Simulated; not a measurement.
# Ge12Cd12Ba6, r2SCAN: a self-consistent calculation at fixed positions

Program: an electronic-structure code (development build), plane waves with its own PAW datasets. The cell is a slab in vacuum. It was generated, and needn't be a real material.

## Input

Lengths are in Å, energies in eV and positions fractional. Keys for the starting density, mixing and convergence are left out.

```yaml
crystal:
  lattice:
    - [4.692944, 0.0, 0.0]
    - [2.467223, -6.270153, 0.0]
    - [0.0, 0.0, 36.498738]
  atoms:
    - { symbol: Ge, position: [0.29662, 0.382311, 0.05814] }
    - { symbol: Ge, position: [0.131751, 0.673871, 0.17692] }
    - { symbol: Ge, position: [0.95673, 0.988389, 0.293936] }
    - { symbol: Ge, position: [0.782314, 0.284909, 0.411578] }
    - { symbol: Ge, position: [0.622005, 0.576839, 0.530706] }
    - { symbol: Ge, position: [0.433642, 0.898349, 0.650199] }
    - { symbol: Ge, position: [0.477377, 0.008316, 0.087081] }
    - { symbol: Ge, position: [0.309435, 0.299106, 0.204269] }
    - { symbol: Ge, position: [0.1447, 0.614429, 0.322699] }
    - { symbol: Ge, position: [0.97379, 0.884446, 0.439763] }
    - { symbol: Ge, position: [0.783896, 0.214542, 0.557627] }
    - { symbol: Ge, position: [0.627505, 0.486211, 0.676724] }
    - { symbol: Cd, position: [0.683345, 0.622552, 0.044702] }
    - { symbol: Cd, position: [0.502681, 0.926565, 0.161328] }
    - { symbol: Cd, position: [0.35312, 0.205514, 0.279562] }
    - { symbol: Cd, position: [0.181204, 0.497708, 0.397074] }
    - { symbol: Cd, position: [0.996014, 0.80665, 0.514233] }
    - { symbol: Cd, position: [0.82865, 0.127501, 0.630359] }
    - { symbol: Cd, position: [0.093162, 0.765295, 0.105146] }
    - { symbol: Cd, position: [0.928436, 0.066871, 0.221319] }
    - { symbol: Cd, position: [0.744828, 0.368067, 0.338493] }
    - { symbol: Cd, position: [0.598763, 0.660873, 0.454568] }
    - { symbol: Cd, position: [0.40481, 0.970906, 0.572344] }
    - { symbol: Cd, position: [0.243179, 0.280418, 0.691685] }
    - { symbol: Ba, position: [0.994404, 0.029286, 0.015658] }
    - { symbol: Ba, position: [0.813065, 0.340277, 0.133369] }
    - { symbol: Ba, position: [0.643989, 0.633744, 0.249453] }
    - { symbol: Ba, position: [0.442958, 0.941176, 0.36993] }
    - { symbol: Ba, position: [0.286119, 0.234297, 0.485609] }
    - { symbol: Ba, position: [0.119304, 0.539654, 0.606054] }
kpoints:
  mp_grid: { grid: [4, 3, 1], shift: [0.5, 0.0, 0.0] }
magnetization:
  spin_polarized: false
scf:
  occupations: { method: fermi_dirac, width: 0.0123 }
  lower_state_search: "off"
hamiltonian:
  pseudopotentials: { kind: paw }
  xc: r2scan
basis:
  ecutwfc: 500
```

## Result

- Free energy: -186649.0909 eV per cell, -6221.6364 eV per atom (its zero depends on the PAW datasets)
- Energy extrapolated to zero smearing: -186649.0883 eV per cell
- Valence electrons: 468
- k-points at the start of the run: 6
- Spin: not polarised

Electrons near each atom are the smooth valence density's integral over a sphere (radii in Å: Ge 1.40, Cd 1.40, Ba 1.40). The spheres may overlap, only waves up to 11 Å⁻¹ are summed, and the values aren't ionic charges.

| Atom | Electrons |
|---|---|
| Ge 1 | 12.84 |
| Ge 2 | 12.94 |
| Ge 3 | 12.96 |
| Ge 4 | 12.94 |
| Ge 5 | 12.96 |
| Ge 6 | 12.76 |
| Ge 7 | 12.91 |
| Ge 8 | 12.96 |
| Ge 9 | 12.91 |
| Ge 10 | 12.90 |
| Ge 11 | 12.96 |
| Ge 12 | 12.76 |
| Cd 13 | 18.73 |
| Cd 14 | 18.76 |
| Cd 15 | 18.76 |
| Cd 16 | 18.79 |
| Cd 17 | 18.74 |
| Cd 18 | 18.77 |
| Cd 19 | 18.76 |
| Cd 20 | 18.77 |
| Cd 21 | 18.77 |
| Cd 22 | 18.77 |
| Cd 23 | 18.72 |
| Cd 24 | 18.68 |
| Ba 25 | 7.31 |
| Ba 26 | 7.35 |
| Ba 27 | 7.35 |
| Ba 28 | 7.34 |
| Ba 29 | 7.35 |
| Ba 30 | 7.36 |

Long-wave Fourier components of the smooth valence density, as its integral over the cell times exp(-iG·r), in electrons:

| h k l | d, Å | Re | Im |
|---|---|---|---|
| 0 0 1 | 36.499 | -108 | -130 |
| 0 0 2 | 18.249 | 17.8 | -99.9 |
| 0 0 3 | 12.166 | 21.8 | -14.3 |
| 0 0 4 | 9.125 | -27.4 | -8.30 |
| 0 0 5 | 7.300 | -16.2 | -41.2 |
| 0 1 0 | 6.270 | 10.7 | -4.47 |
| 0 1 1 | 6.180 | 17.0 | 11.9 |
| 0 1 -1 | 6.180 | -6.74 | 13.2 |
| 0 0 6 | 6.083 | 11.7 | -27.6 |
| 0 1 2 | 5.930 | -4.84 | 10.5 |
| 0 1 -2 | 5.930 | -21.3 | 106 |
| 0 1 3 | 5.574 | 3.80 | -1.75 |
| 0 1 -3 | 5.574 | -63.9 | -114 |
| 0 0 7 | 5.214 | -3.59 | 4.47 |

This state isn't known to be the ground state.
